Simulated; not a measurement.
# Rh, PBE: a self-consistent calculation at fixed positions

Program: an electronic-structure code (development build), plane waves with its own PAW datasets. The system is an isolated atom, molecule or cluster in a periodic box.

## Input

Lengths are in Å, energies in eV and positions fractional. Keys for the starting density, mixing and convergence are left out.

```yaml
crystal:
  lattice:
    - [7.780196, 0.0, 0.0]
    - [0.0, 7.153749, 0.0]
    - [0.0, 0.0, 7.046192]
  atoms:
    - { symbol: Rh, position: [0.5, 0.5, 0.5], spin: 3.0 }
kpoints:
  mp_grid: { grid: [1, 1, 1], shift: [0.0, 0.0, 0.0] }
magnetization:
  spin_polarized: true
scf:
  occupations: { method: fermi_dirac }
hamiltonian:
  pseudopotentials: { kind: paw }
  xc: pbe
basis:
  ecutwfc: 420
```

## Result

- Free energy: -6397.3032 eV per cell, -6397.3032 eV per atom (its zero depends on the PAW datasets)
- Energy extrapolated to zero smearing: -6397.2434 eV per cell
- Valence electrons: 17
- k-points at the start of the run: 1 (the crystal's symmetry wasn't imposed)
- Spin: collinear
- Total spin moment of the cell: about 2.7 μB

Electrons near each atom are the smooth valence density's integral over a sphere (radii in Å: Rh 1.40). The spheres may overlap, only waves up to 11 Å⁻¹ are summed, and the values aren't ionic charges. The spin moments are the program's own, from other spheres that don't overlap.

| Atom | Electrons | Spin moment, μB |
|---|---|---|
| Rh 1 | 15.60 | 2.61 |

Long-wave Fourier components of the smooth valence density, as its integral over the cell times exp(-iG·r), in electrons:

| h k l | d, Å | Re | Im |
|---|---|---|---|
| 1 0 0 | 7.780 | -15.7 | 0.00 |
| 0 1 0 | 7.154 | -15.4 | 0.00 |
| 0 0 1 | 7.046 | -15.4 | 0.00 |
| 1 1 0 | 5.266 | 14.4 | 0.00 |
| 1 -1 0 | 5.266 | 14.4 | 0.00 |
| 1 0 1 | 5.223 | 14.3 | 0.00 |
| 1 0 -1 | 5.223 | 14.3 | 0.00 |
| 0 1 1 | 5.020 | 14.1 | 0.00 |
| 0 1 -1 | 5.020 | 14.1 | 0.00 |
| 1 1 1 | 4.218 | -13.2 | 0.00 |
| 1 1 -1 | 4.218 | -13.2 | 0.00 |
| 1 -1 1 | 4.218 | -13.2 | 0.00 |
| 1 -1 -1 | 4.218 | -13.2 | 0.00 |
| 2 0 0 | 3.890 | 12.7 | 0.00 |

This state isn't known to be the ground state.
